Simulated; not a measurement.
# La2Zn4, r2SCAN: a self-consistent calculation at fixed positions

Program: an electronic-structure code (development build), plane waves with its own PAW datasets. The cell is a known structure type with other elements put in, at an estimated volume. It was generated, and needn't be a real material.

## Input

Lengths are in Å, energies in eV and positions fractional. Keys for the starting density, mixing and convergence are left out.

```yaml
crystal:
  lattice:
    - [0.0, 3.942408, 3.942408]
    - [3.942408, 0.0, 3.942408]
    - [3.942408, 3.942408, 0.0]
  atoms:
    - { symbol: La, position: [0.0, 0.0, 0.0] }
    - { symbol: La, position: [0.25, 0.25, 0.25] }
    - { symbol: Zn, position: [0.625, 0.625, 0.625] }
    - { symbol: Zn, position: [0.125, 0.625, 0.625] }
    - { symbol: Zn, position: [0.625, 0.625, 0.125] }
    - { symbol: Zn, position: [0.625, 0.125, 0.625] }
kpoints:
  mp_grid: { grid: [4, 4, 4], shift: [0.0, 0.0, 0.0] }
magnetization:
  spin_polarized: false
scf:
  occupations: { method: fermi_dirac }
  lower_state_search: "off"
hamiltonian:
  pseudopotentials: { kind: paw }
  xc: r2scan
basis:
  ecutwfc: 500
```

## Result

- Free energy: -25834.1123 eV per cell, -4305.6854 eV per atom (its zero depends on the PAW datasets)
- Energy extrapolated to zero smearing: -25834.0451 eV per cell
- Valence electrons: 70
- k-points at the start of the run: 8
- Spin: not polarised

Electrons near each atom are the smooth valence density's integral over a sphere (radii in Å: La 1.40, Zn 1.40). The spheres may overlap, only waves up to 11 Å⁻¹ are summed, and the values aren't ionic charges.

| Atom | Electrons |
|---|---|
| La 1 | 8.32 |
| La 2 | 8.32 |
| Zn 3 | 11.28 |
| Zn 4 | 11.28 |
| Zn 5 | 11.28 |
| Zn 6 | 11.28 |

Long-wave Fourier components of the smooth valence density, as the integral over the cell of the density times exp(-iG·r), in electrons:

| h k l | d, Å | Re | Im |
|---|---|---|---|
| 0 1 0 | 4.552 | -7.58 | 7.58 |
| 1 0 0 | 4.552 | -7.58 | 7.58 |
| 0 0 1 | 4.552 | -7.58 | 7.58 |
| 1 1 1 | 4.552 | -7.58 | -7.58 |
| 1 -1 0 | 2.788 | 6.80 | 0.00 |
| 1 2 1 | 2.788 | 6.80 | 0.00 |
| 2 1 1 | 2.788 | 6.80 | 0.00 |
| 0 1 -1 | 2.788 | 6.80 | 0.00 |
| 1 0 -1 | 2.788 | 6.80 | 0.00 |
| 1 1 2 | 2.788 | 6.80 | 0.00 |
| 0 2 1 | 2.377 | 12.8 | 12.8 |
| 1 2 0 | 2.377 | 12.8 | 12.8 |
| 1 -1 1 | 2.377 | 12.8 | -12.8 |
| 1 -1 -1 | 2.377 | 12.8 | 12.8 |

This state isn't known to be the ground state.
